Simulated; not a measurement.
# Cu4Cl4O2, r2SCAN: a self-consistent calculation at fixed positions

Program: an electronic-structure code (development build), plane waves with its own PAW datasets. The cell matches entry 9004694 of the Crystallography Open Database, at 0.985 times its volume per atom.

## Input

Lengths are in Å, energies in eV and positions fractional. Keys for the starting density, mixing and convergence are left out.

```yaml
crystal:
  lattice:
    - [0.0, 4.77392348, 4.82520999]
    - [3.71546144, 0.0, 4.82520999]
    - [3.71546144, 4.77392348, 0.0]
  atoms:
    - { symbol: Cu, position: [0.5, 0.5, 0.5] }
    - { symbol: Cu, position: [0.5, 0.5, 0.0] }
    - { symbol: Cu, position: [0.0, 0.5, 0.5] }
    - { symbol: Cu, position: [0.5, 0.0, 0.5] }
    - { symbol: Cl, position: [0.32431, 0.32431, 0.92569] }
    - { symbol: Cl, position: [0.92569, 0.92569, 0.32431] }
    - { symbol: Cl, position: [0.67569, 0.67569, 0.07431] }
    - { symbol: Cl, position: [0.07431, 0.07431, 0.67569] }
    - { symbol: O, position: [0.625, 0.625, 0.625] }
    - { symbol: O, position: [0.375, 0.375, 0.375] }
kpoints:
  mp_grid: { grid: [4, 4, 4], shift: [0.0, 0.0, 0.0] }
magnetization:
  spin_polarized: false
scf:
  occupations: { method: fermi_dirac, width: 0.0189 }
  lower_state_search: "off"
hamiltonian:
  pseudopotentials: { kind: paw }
  xc: r2scan
basis:
  ecutwfc: 500
```

## Result

- Free energy: -31997.7134 eV per cell, -3199.7713 eV per atom (its zero depends on the PAW datasets)
- Energy extrapolated to zero smearing: -31997.7067 eV per cell
- Valence electrons: 116
- k-points at the start of the run: 18
- Spin: not polarised

Electrons near each atom are the smooth valence density's integral over a sphere (radii in Å: Cu 1.40, Cl 1.28, O 0.95). The spheres may overlap, only waves up to 11 Å⁻¹ are summed, and the values aren't ionic charges.

| Atom | Electrons |
|---|---|
| Cu 1 | 18.83 |
| Cu 2 | 18.83 |
| Cu 3 | 18.83 |
| Cu 4 | 18.83 |
| Cl 5 | 6.25 |
| Cl 6 | 6.25 |
| Cl 7 | 6.25 |
| Cl 8 | 6.25 |
| O 9 | 5.70 |
| O 10 | 5.70 |

Long-wave Fourier components of the smooth valence density, as the integral over the cell of the density times exp(-iG·r), in electrons:

| h k l | d, Å | Re | Im |
|---|---|---|---|
| 0 1 0 | 5.011 | -36.6 | 0.00 |
| 1 1 1 | 5.011 | 36.6 | 0.00 |
| 1 0 0 | 5.011 | -36.6 | 0.00 |
| 0 0 1 | 5.011 | -36.6 | 0.00 |
| 2 1 1 | 3.394 | 3.63 | 0.00 |
| 0 1 -1 | 3.394 | -3.63 | 0.00 |
| 1 2 1 | 2.944 | 2.17 | 0.00 |
| 1 0 -1 | 2.944 | -2.17 | 0.00 |
| 1 1 2 | 2.932 | -22.2 | 0.00 |
| 1 -1 0 | 2.932 | 22.2 | 0.00 |
| 1 2 0 | 2.820 | -14.8 | 0.00 |
| 2 2 1 | 2.820 | -14.8 | 0.00 |
| 1 1 -1 | 2.820 | 14.8 | 0.00 |
| 2 1 0 | 2.820 | -14.8 | 0.00 |

This state isn't known to be the ground state.
